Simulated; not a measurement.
# VF3K, a composed functional: a self-consistent calculation at fixed positions

Program: an electronic-structure code (development build), plane waves with its own PAW datasets. The cell is strained, with displaced atoms. It was generated, and needn't be a real material.

## Input

Lengths are in Å, energies in eV and positions fractional. Keys for the starting density, mixing and convergence are left out.

```yaml
crystal:
  lattice:
    - [4.213955, -0.004299, 0.027186]
    - [-0.004299, 4.311176, 0.04821]
    - [0.027186, 0.04821, 4.139845]
  atoms:
    - { symbol: V, position: [0.498702, 0.483826, 0.487723], spin: 2.0 }
    - { symbol: F, position: [0.51022, 0.501907, 0.056129] }
    - { symbol: F, position: [0.022974, 0.492949, 0.542723] }
    - { symbol: F, position: [0.450475, 0.053391, 0.524462] }
    - { symbol: K, position: [0.018421, 0.017025, 0.967059] }
kpoints:
  mp_grid: { grid: [3, 3, 3], shift: [0, 0, 0] }
magnetization:
  spin_polarized: true
scf:
  occupations: { method: fermi_dirac }
hamiltonian:
  pseudopotentials: { kind: paw }
  xc: { preset: r2scan0, exx: 0.244 }
basis:
  ecutwfc: 500
```

## Result

The hybrid ran on the mesh above. Its free energy and density were then corrected to a 4×4×4 mesh, by adding the change that an r2SCAN run showed between the two meshes.

- Free energy: -6892.4820 eV per cell, -1378.4964 eV per atom (its zero depends on the PAW datasets)
- Valence electrons: 43
- k-points at the start of the run: 14
- Spin: collinear
- Total spin moment of the cell: about 3.0 μB

Electrons near each atom are the smooth valence density's integral over a sphere (radii in Å: V 1.40, F 0.96, K 1.40). The spheres may overlap, only waves up to 11 Å⁻¹ are summed, and the values aren't ionic charges. The spin moments are the program's own, from other spheres that don't overlap.

| Atom | Electrons | Spin moment, μB |
|---|---|---|
| V 1 | 12.77 | 2.00 |
| F 2 | 6.84 | 0.05 |
| F 3 | 6.78 | 0.02 |
| F 4 | 6.81 | 0.03 |
| K 5 | 7.82 | 0.00 |

Long-wave Fourier components of the smooth valence density, as its integral over the cell times exp(-iG·r), in electrons:

| h k l | d, Å | Re | Im |
|---|---|---|---|
| 0 1 0 | 4.310 | -10.3 | -4.04 |
| 1 0 0 | 4.214 | -9.72 | -3.28 |
| 0 0 1 | 4.139 | -10.1 | 1.02 |
| 0 1 1 | 3.020 | 8.64 | 5.42 |
| 1 -1 0 | 3.017 | 9.09 | -3.47 |
| 1 1 0 | 3.010 | 7.74 | 0.08 |
| 1 0 1 | 2.972 | 8.63 | 6.53 |
| 0 1 -1 | 2.952 | 7.68 | -0.47 |
| 1 0 -1 | 2.934 | 7.15 | -1.92 |
| 1 1 1 | 2.464 | 10.8 | -6.13 |
| 1 -1 -1 | 2.446 | 9.74 | 5.73 |
| 1 -1 1 | 2.430 | 9.81 | -0.85 |
| 1 1 -1 | 2.405 | 10.6 | 0.86 |
| 0 2 0 | 2.155 | 21.6 | -1.90 |

This state isn't known to be the ground state. A hybrid can settle in a wrong state on a partly filled d or f shell, so these values are doubtful.
